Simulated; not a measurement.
# Cu4F6, r2SCAN: a self-consistent calculation at fixed positions

Program: an electronic-structure code (development build), plane waves with its own PAW datasets. The cell is a known structure type with other elements put in, at an estimated volume. It was generated, and needn't be a real material.

## Input

Lengths are in Å, energies in eV and positions fractional. Keys for the starting density, mixing and convergence are left out.

```yaml
crystal:
  lattice:
    - [5.36248233, 0.0, 0.0]
    - [-2.68124117, 4.64405092, 0.0]
    - [0.0, -3.09603032, 4.8863415]
  atoms:
    - { symbol: Cu, position: [0.3553, 0.7106, 0.0659] }
    - { symbol: Cu, position: [0.1447, 0.2894, 0.4341] }
    - { symbol: Cu, position: [0.6447, 0.2894, 0.9341] }
    - { symbol: Cu, position: [0.8553, 0.7106, 0.5659] }
    - { symbol: F, position: [0.5559, 0.5, 0.75] }
    - { symbol: F, position: [0.25, 0.8059, 0.75] }
    - { symbol: F, position: [0.9441, 0.1941, 0.75] }
    - { symbol: F, position: [0.4441, 0.5, 0.25] }
    - { symbol: F, position: [0.75, 0.1941, 0.25] }
    - { symbol: F, position: [0.0559, 0.8059, 0.25] }
kpoints:
  mp_grid: { grid: [4, 5, 4], shift: [0.0, 0.0, 0.5] }
magnetization:
  spin_polarized: false
scf:
  occupations: { method: fermi_dirac, width: 0.1448 }
  lower_state_search: "off"
hamiltonian:
  pseudopotentials: { kind: paw }
  xc: r2scan
basis:
  ecutwfc: 500
```

## Result

- Free energy: -31381.0372 eV per cell, -3138.1037 eV per atom (its zero depends on the PAW datasets)
- Energy extrapolated to zero smearing: -31380.6762 eV per cell
- Valence electrons: 118
- k-points at the start of the run: 40
- Spin: not polarised

Electrons near each atom are the smooth valence density's integral over a sphere (radii in Å: Cu 1.40, F 0.96). The spheres may overlap, only waves up to 11 Å⁻¹ are summed, and the values aren't ionic charges.

| Atom | Electrons |
|---|---|
| Cu 1 | 18.25 |
| Cu 2 | 18.25 |
| Cu 3 | 18.25 |
| Cu 4 | 18.25 |
| F 5 | 6.73 |
| F 6 | 6.73 |
| F 7 | 6.73 |
| F 8 | 6.73 |
| F 9 | 6.73 |
| F 10 | 6.73 |

Long-wave Fourier components of the smooth valence density, as its integral over the cell times exp(-iG·r), in electrons:

| h k l | d, Å | Re | Im |
|---|---|---|---|
| 0 1 0 | 3.923 | -19.4 | 0.00 |
| 1 0 -1 | 3.923 | -19.4 | 0.00 |
| 1 -1 1 | 3.923 | -19.4 | 0.00 |
| 0 1 -2 | 2.877 | -46.8 | 0.00 |
| 1 0 1 | 2.877 | -46.8 | 0.00 |
| 1 -1 -1 | 2.877 | -46.8 | 0.00 |
| 1 1 -1 | 2.681 | 40.3 | 0.00 |
| 1 -2 1 | 2.681 | 40.3 | 0.00 |
| 2 -1 0 | 2.681 | 40.3 | 0.00 |
| 0 0 2 | 2.443 | 6.72 | 0.00 |
| 1 1 0 | 2.351 | 23.5 | 0.00 |
| 1 1 -2 | 2.351 | -23.5 | 0.00 |
| 1 -2 0 | 2.351 | -23.5 | 0.00 |
| 1 -2 2 | 2.351 | 23.5 | 0.00 |

This state isn't known to be the ground state.
